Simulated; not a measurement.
# Ca2B2O7, PBE: a self-consistent calculation at fixed positions

Program: an electronic-structure code (development build), plane waves with its own PAW datasets. The cell is a slab in vacuum. It was generated, and needn't be a real material.

## Input

Lengths are in Å, energies in eV and positions fractional. Keys for the starting density, mixing and convergence are left out.

```yaml
crystal:
  lattice:
    - [5.527907, 0.0, 0.0]
    - [-0.868941, -7.5693, 0.0]
    - [0.0, 0.0, 16.77231692]
  atoms:
    - { symbol: Ca, position: [0.307797, 0.652531, 0.43659046] }
    - { symbol: Ca, position: [0.591403, 0.989353, 0.5507836] }
    - { symbol: B, position: [0.198529, 0.168707, 0.4241974] }
    - { symbol: B, position: [0.630205, 0.440169, 0.56924511] }
    - { symbol: O, position: [0.821355, 0.598969, 0.58137157] }
    - { symbol: O, position: [0.273815, 0.148072, 0.510357] }
    - { symbol: O, position: [0.567456, 0.468793, 0.47183998] }
    - { symbol: O, position: [0.257913, 0.778706, 0.55227401] }
    - { symbol: O, position: [0.769343, 0.238341, 0.5724291] }
    - { symbol: O, position: [0.596793, 0.831712, 0.42434195] }
    - { symbol: O, position: [0.069567, 0.345931, 0.41862843] }
kpoints:
  mp_grid: { grid: [4, 3, 1], shift: [0.5, 0.0, 0.0] }
magnetization:
  spin_polarized: false
scf:
  occupations: { method: fermi_dirac }
hamiltonian:
  pseudopotentials: { kind: paw }
  xc: pbe
basis:
  ecutwfc: 420
efield:
  axis: 3
  dipole_correction: true
```

## Result

- Free energy: -7905.7883 eV per cell, -718.7080 eV per atom (its zero depends on the PAW datasets)
- Energy extrapolated to zero smearing: -7905.4915 eV per cell
- Valence electrons: 68
- k-points at the start of the run: 6
- Spin: not polarised

Electrons near each atom are the smooth valence density's integral over a sphere (radii in Å: Ca 1.40, B 1.15, O 0.95). The spheres may overlap, only waves up to 11 Å⁻¹ are summed, and the values aren't ionic charges.

| Atom | Electrons |
|---|---|
| Ca 1 | 8.84 |
| Ca 2 | 8.61 |
| B 3 | 2.89 |
| B 4 | 2.89 |
| O 5 | 5.43 |
| O 6 | 5.53 |
| O 7 | 5.42 |
| O 8 | 5.36 |
| O 9 | 5.45 |
| O 10 | 5.44 |
| O 11 | 5.44 |

Long-wave Fourier components of the smooth valence density, as its integral over the cell times exp(-iG·r), in electrons:

| h k l | d, Å | Re | Im |
|---|---|---|---|
| 0 0 1 | 16.772 | -61.9 | 0.36 |
| 0 0 2 | 8.386 | 45.7 | -0.94 |
| 0 1 0 | 7.569 | -3.40 | 2.43 |
| 0 1 1 | 6.899 | 3.65 | 0.69 |
| 0 1 -1 | 6.899 | 1.60 | -4.88 |
| 0 1 2 | 5.619 | -2.57 | -4.42 |
| 0 1 -2 | 5.619 | 1.29 | 6.60 |
| 0 0 3 | 5.591 | -24.3 | 1.80 |
| 1 0 0 | 5.492 | -12.8 | -0.83 |
| 1 0 1 | 5.219 | 5.03 | 1.58 |
| 1 0 -1 | 5.219 | 19.9 | 1.23 |
| 1 -1 0 | 4.708 | -9.70 | 7.50 |
| 1 0 2 | 4.594 | 1.12 | -3.26 |
| 1 0 -2 | 4.594 | -23.9 | -2.52 |

This state isn't known to be the ground state.
